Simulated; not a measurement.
# YNb6Sn6, PBE: a self-consistent calculation at fixed positions

Program: an electronic-structure code (development build), plane waves with its own PAW datasets. The cell is strained, with displaced atoms. It was generated, and needn't be a real material.

## Input

Lengths are in Å, energies in eV and positions fractional. Keys for the starting density, mixing and convergence are left out.

```yaml
crystal:
  lattice:
    - [2.835718, 5.060944, 0.02886]
    - [-2.869516, 5.080458, -0.006527]
    - [0.058471, 0.021305, 9.61279]
  atoms:
    - { symbol: "Y", position: [0.011585, 0.026947, 0.500414] }
    - { symbol: Nb, position: [0.460064, 0.510334, 0.282266] }
    - { symbol: Nb, position: [0.495635, 0.945916, 0.217616] }
    - { symbol: Nb, position: [0.06287, 0.455206, 0.241489] }
    - { symbol: Nb, position: [0.009354, 0.494816, 0.747423] }
    - { symbol: Nb, position: [0.540703, 0.01813, 0.73776] }
    - { symbol: Nb, position: [0.541753, 0.501632, 0.764182] }
    - { symbol: Sn, position: [0.048803, 0.969914, 0.13745] }
    - { symbol: Sn, position: [0.010517, 0.022033, 0.851562] }
    - { symbol: Sn, position: [0.691713, 0.720028, 0.981841] }
    - { symbol: Sn, position: [0.321916, 0.351554, 0.982721] }
    - { symbol: Sn, position: [0.620454, 0.661855, 0.497873] }
    - { symbol: Sn, position: [0.303193, 0.379112, 0.496543] }
kpoints:
  mp_grid: { grid: [4, 4, 2], shift: [0.0, 0.0, 0.0] }
magnetization:
  spin_polarized: false
scf:
  occupations: { method: fermi_dirac }
  lower_state_search: "off"
hamiltonian:
  pseudopotentials: { kind: paw }
  xc: pbe
basis:
  ecutwfc: 420
```

## Result

- Free energy: -67306.7118 eV per cell, -5177.4394 eV per atom (its zero depends on the PAW datasets)
- Energy extrapolated to zero smearing: -67306.5725 eV per cell
- Valence electrons: 173
- k-points at the start of the run: 20
- Spin: not polarised

Electrons near each atom are the smooth valence density's integral over a sphere (radii in Å: Y 1.40, Nb 1.40, Sn 1.40). The spheres may overlap, only waves up to 11 Å⁻¹ are summed, and the values aren't ionic charges.

| Atom | Electrons |
|---|---|
| Y 1 | 8.83 |
| Nb 2 | 11.65 |
| Nb 3 | 11.52 |
| Nb 4 | 11.51 |
| Nb 5 | 11.51 |
| Nb 6 | 11.41 |
| Nb 7 | 11.47 |
| Sn 8 | 12.43 |
| Sn 9 | 12.40 |
| Sn 10 | 12.57 |
| Sn 11 | 12.47 |
| Sn 12 | 12.53 |
| Sn 13 | 12.60 |

Long-wave Fourier components of the smooth valence density, as its integral over the cell times exp(-iG·r), in electrons:

| h k l | d, Å | Re | Im |
|---|---|---|---|
| 0 0 1 | 9.612 | 6.75 | 3.49 |
| 1 1 0 | 5.071 | -11.0 | -1.74 |
| 0 1 0 | 4.987 | -13.1 | 2.86 |
| 1 0 0 | 4.958 | -10.8 | -9.34 |
| 0 0 2 | 4.806 | -11.0 | 4.13 |
| 1 1 1 | 4.493 | -5.29 | 1.39 |
| 1 1 -1 | 4.477 | -2.90 | 4.11 |
| 0 1 -1 | 4.442 | 7.76 | 2.40 |
| 1 0 1 | 4.429 | -4.29 | 2.27 |
| 0 1 1 | 4.411 | 17.3 | 2.26 |
| 1 0 -1 | 4.383 | 21.0 | 0.57 |
| 1 1 2 | 3.496 | -1.21 | 7.61 |
| 1 1 -2 | 3.480 | 0.54 | -5.07 |
| 0 1 -2 | 3.475 | -3.63 | 12.4 |

This state isn't known to be the ground state.
